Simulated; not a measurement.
# Mo2As4, RPBE: a self-consistent calculation at fixed positions

Program: an electronic-structure code (development build), plane waves with its own PAW datasets. The cell is strained, with displaced atoms. It was generated, and needn't be a real material.

## Input

Lengths are in Å, energies in eV and positions fractional. Keys for the starting density, mixing and convergence are left out.

```yaml
crystal:
  lattice:
    - [0.026139, 3.343383, -0.103151]
    - [4.673041, -1.635781, 0.107321]
    - [-0.845489, 1.876027, -7.062139]
  atoms:
    - { symbol: Mo, position: [0.831435, 0.408446, 0.703507] }
    - { symbol: Mo, position: [0.137235, 0.606578, 0.285166] }
    - { symbol: As, position: [0.181694, 0.253689, 0.967128] }
    - { symbol: As, position: [0.892951, 0.730145, 0.03204] }
    - { symbol: As, position: [0.589142, 0.789239, 0.6053] }
    - { symbol: As, position: [0.391535, 0.195584, 0.372842] }
kpoints:
  mp_grid: { grid: [6, 4, 3], shift: [0.0, 0.0, 0.0] }
magnetization:
  spin_polarized: false
scf:
  occupations: { method: cold, width: 0.0402 }
  lower_state_search: "off"
hamiltonian:
  pseudopotentials: { kind: paw }
  xc: rpbe
basis:
  ecutwfc: 420
```

## Result

- Free energy: -29374.7569 eV per cell, -4895.7928 eV per atom (its zero depends on the PAW datasets)
- Energy extrapolated to zero smearing: -29374.7570 eV per cell
- Valence electrons: 88
- k-points at the start of the run: 38
- Spin: not polarised

Electrons near each atom are the smooth valence density's integral over a sphere (radii in Å: Mo 1.40, As 1.40). The spheres may overlap, only waves up to 11 Å⁻¹ are summed, and the values aren't ionic charges.

| Atom | Electrons |
|---|---|
| Mo 1 | 12.63 |
| Mo 2 | 12.71 |
| As 3 | 14.18 |
| As 4 | 14.24 |
| As 5 | 14.09 |
| As 6 | 14.02 |

Long-wave Fourier components of the smooth valence density, as its integral over the cell times exp(-iG·r), in electrons:

| h k l | d, Å | Re | Im |
|---|---|---|---|
| 0 0 1 | 6.990 | 0.19 | -1.55 |
| 0 1 0 | 4.644 | -12.0 | 1.10 |
| 0 1 -1 | 4.132 | -3.63 | 0.07 |
| 0 1 1 | 3.649 | -2.06 | -2.22 |
| 0 0 2 | 3.495 | 6.99 | -0.69 |
| 1 -1 1 | 3.112 | 2.63 | -3.18 |
| 1 0 1 | 3.095 | 4.79 | -5.02 |
| 1 0 0 | 3.079 | 4.73 | -3.01 |
| 0 1 -2 | 2.992 | -12.5 | -0.59 |
| 1 -1 0 | 2.980 | 6.32 | -6.17 |
| 1 -1 2 | 2.724 | 34.4 | 2.60 |
| 1 0 2 | 2.633 | 23.0 | -2.13 |
| 0 1 2 | 2.628 | 29.2 | 3.75 |
| 1 0 -1 | 2.603 | 34.3 | -1.46 |

This state isn't known to be the ground state.
